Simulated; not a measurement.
# TlS2Cr, HSE06: a self-consistent calculation at fixed positions

Program: an electronic-structure code (development build), plane waves with its own PAW datasets. The cell matches entry 1530653 of the Crystallography Open Database, at 1.011 times its volume per atom.

## Input

Lengths are in Å, energies in eV and positions fractional. Keys for the starting density, mixing and convergence are left out.

```yaml
crystal:
  lattice:
    - [3.551427, 0.0, 0.0]
    - [-1.775713, 3.075628, 0.0]
    - [-1.775713, 1.025206, 7.334399]
  atoms:
    - { symbol: Tl, position: [0.1667, 0.8333, 0.5001], spin: 0.0 }
    - { symbol: S, position: [0.39, 0.61, 0.17], spin: 0.0 }
    - { symbol: Cr, position: [0.0, 0.0, 0.0], spin: 3.0 }
    - { symbol: S, position: [0.61, 0.39, 0.83], spin: 0.0 }
kpoints:
  mp_grid: { grid: [6, 6, 3], shift: [0, 0, 0] }
magnetization:
  spin_polarized: true
scf:
  occupations: { method: fermi_dirac }
hamiltonian:
  pseudopotentials: { kind: paw }
  xc: hse06
basis:
  ecutwfc: 420
```

## Result

- Free energy: -16632.5384 eV per cell, -4158.1346 eV per atom (its zero depends on the PAW datasets)
- Energy extrapolated to zero smearing: -16632.5378 eV per cell
- Valence electrons: 39
- k-points at the start of the run: 34
- Spin: collinear
- Total spin moment of the cell: about 3.0 μB

Electrons near each atom are the smooth valence density's integral over a sphere (radii in Å: Tl 1.40, S 1.32, Cr 1.40). The spheres may overlap, only waves up to 11 Å⁻¹ are summed, and the values aren't ionic charges. The spin moments are the program's own, from other spheres that don't overlap.

| Atom | Electrons | Spin moment, μB |
|---|---|---|
| Tl 1 | 11.17 | 0.00 |
| S 2 | 5.46 | -0.08 |
| Cr 3 | 13.41 | 2.84 |
| S 4 | 5.46 | -0.07 |

Long-wave Fourier components of the smooth valence density, as its integral over the cell times exp(-iG·r), in electrons:

| h k l | d, Å | Re | Im |
|---|---|---|---|
| 0 0 1 | 7.334 | 6.55 | 0.01 |
| 0 0 2 | 3.667 | 14.9 | -0.01 |
| 1 0 0 | 3.046 | 8.69 | -6.11 |
| 0 1 0 | 3.046 | 8.69 | 6.11 |
| 1 -1 -1 | 3.046 | 8.69 | 6.11 |
| 0 1 1 | 2.962 | 6.82 | -5.94 |
| 1 0 -1 | 2.962 | 6.82 | 5.94 |
| 1 -1 0 | 2.962 | 6.82 | -5.94 |
| 0 1 -1 | 2.684 | 1.61 | -5.31 |
| 1 0 1 | 2.684 | 1.61 | 5.31 |
| 1 -1 -2 | 2.684 | 1.61 | -5.31 |
| 0 1 2 | 2.521 | 14.5 | 4.89 |
| 1 0 -2 | 2.521 | 14.5 | -4.89 |
| 1 -1 1 | 2.521 | 14.5 | 4.89 |

This state isn't known to be the ground state. A hybrid can settle in a wrong state on a partly filled d or f shell, so these values are doubtful.
